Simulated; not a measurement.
# Mn2CPRb2, PBE: a self-consistent calculation at fixed positions

Program: an electronic-structure code (development build), plane waves with its own PAW datasets. The cell is a crystal's, with a point defect. It was generated, and needn't be a real material.

## Input

Lengths are in Å, energies in eV and positions fractional. Keys for the starting density, mixing and convergence are left out.

```yaml
crystal:
  lattice:
    - [4.18785, 0.052285, -0.083968]
    - [0.052285, 4.14088, -0.122846]
    - [-0.15658, -0.229077, 8.02804]
  atoms:
    - { symbol: Mn, position: [0.009293, 0.001888, 0.005036] }
    - { symbol: Mn, position: [0.503402, 0.492304, 0.000551] }
    - { symbol: C, position: [0.000787, 0.484106, 0.170045] }
    - { symbol: P, position: [0.491506, 0.006088, 0.824504] }
    - { symbol: Rb, position: [0.987254, 0.504925, 0.645373] }
    - { symbol: Rb, position: [0.507308, 0.003734, 0.359912] }
kpoints:
  mp_grid: { grid: [4, 4, 3], shift: [0.0, 0.5, 0.0] }
magnetization:
  spin_polarized: false
scf:
  occupations: { method: gaussian, width: 0.1792 }
  lower_state_search: "off"
hamiltonian:
  pseudopotentials: { kind: paw }
  xc: pbe
basis:
  ecutwfc: 420
```

## Result

- Free energy: -15334.3286 eV per cell, -2555.7214 eV per atom (its zero depends on the PAW datasets)
- Energy extrapolated to zero smearing: -15334.2378 eV per cell
- Valence electrons: 57
- k-points at the start of the run: 24
- Spin: not polarised

Electrons near each atom are the smooth valence density's integral over a sphere (radii in Å: Mn 1.40, C 1.06, P 1.39, Rb 1.40). The spheres may overlap, only waves up to 11 Å⁻¹ are summed, and the values aren't ionic charges.

| Atom | Electrons |
|---|---|
| Mn 1 | 14.17 |
| Mn 2 | 14.19 |
| C 3 | 3.24 |
| P 4 | 4.51 |
| Rb 5 | 7.51 |
| Rb 6 | 7.48 |

Long-wave Fourier components of the smooth valence density, as its integral over the cell times exp(-iG·r), in electrons:

| h k l | d, Å | Re | Im |
|---|---|---|---|
| 0 0 1 | 8.013 | 22.4 | 0.30 |
| 1 0 0 | 4.184 | 0.04 | 0.09 |
| 0 1 0 | 4.135 | -0.06 | -1.12 |
| 0 0 2 | 4.007 | 17.9 | -0.96 |
| 1 0 -1 | 3.769 | 0.37 | -3.86 |
| 0 1 -1 | 3.764 | 0.07 | 2.71 |
| 1 0 1 | 3.652 | 0.27 | 1.98 |
| 0 1 1 | 3.591 | -0.72 | -4.43 |
| 1 1 0 | 2.976 | 8.25 | -0.61 |
| 0 1 -2 | 2.964 | 0.40 | -11.1 |
| 1 0 -2 | 2.951 | -0.69 | 11.3 |
| 1 -1 0 | 2.907 | 8.38 | -1.47 |
| 1 1 -1 | 2.855 | 23.1 | -0.67 |
| 1 0 2 | 2.840 | -0.40 | -11.4 |

This state isn't known to be the ground state.
